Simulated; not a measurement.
# Tl2, a composed functional: a self-consistent calculation at fixed positions

Program: an electronic-structure code (development build), plane waves with its own PAW datasets. The cell is strained, with displaced atoms. It was generated, and needn't be a real material.

## Input

Lengths are in Å, energies in eV and positions fractional. Keys for the starting density, mixing and convergence are left out.

```yaml
crystal:
  lattice:
    - [3.562762, 0.015486, -0.102161]
    - [-1.767969, 3.073116, 0.043535]
    - [-0.163405, -0.013935, 5.763832]
  atoms:
    - { symbol: Tl, position: [0.227887, 0.691456, 0.268714] }
    - { symbol: Tl, position: [0.654841, 0.371877, 0.738784] }
kpoints:
  mp_grid: { grid: [6, 6, 3], shift: [0.5, 0.0, 0.0] }
magnetization:
  spin_polarized: false
scf:
  occupations: { method: cold, width: 0.1688 }
  lower_state_search: "off"
hamiltonian:
  pseudopotentials: { kind: paw }
  xc: { exchange: pbe, correlation: lyp }
basis:
  ecutwfc: 420
```

## Result

- Free energy: -22858.2795 eV per cell, -11429.1398 eV per atom (its zero depends on the PAW datasets)
- Energy extrapolated to zero smearing: -22858.2783 eV per cell
- Valence electrons: 26
- k-points at the start of the run: 54
- Spin: not polarised

Electrons near each atom are the smooth valence density's integral over a sphere (radii in Å: Tl 1.40). The spheres may overlap, only waves up to 11 Å⁻¹ are summed, and the values aren't ionic charges.

| Atom | Electrons |
|---|---|
| Tl 1 | 11.24 |
| Tl 2 | 11.24 |

Long-wave Fourier components of the smooth valence density, as its integral over the cell times exp(-iG·r), in electrons:

| h k l | d, Å | Re | Im |
|---|---|---|---|
| 0 0 1 | 5.757 | -2.00 | 0.05 |
| 1 0 0 | 3.093 | -3.02 | -1.17 |
| 0 1 0 | 3.081 | -7.46 | 1.51 |
| 1 -1 0 | 3.070 | -8.33 | -5.31 |
| 0 0 2 | 2.878 | -12.9 | 0.61 |
| 1 0 -1 | 2.785 | 11.6 | 4.79 |
| 1 -1 -1 | 2.763 | -6.73 | -4.51 |
| 0 1 -1 | 2.721 | -9.56 | 1.70 |
| 0 1 1 | 2.711 | 10.6 | -2.41 |
| 1 0 1 | 2.667 | -10.7 | -3.84 |
| 1 -1 1 | 2.658 | 7.94 | 4.80 |
| 1 0 -2 | 2.164 | 0.34 | 0.15 |
| 1 -1 -2 | 2.151 | 5.83 | 4.11 |
| 0 1 -2 | 2.108 | 5.68 | -0.87 |

This state isn't known to be the ground state.
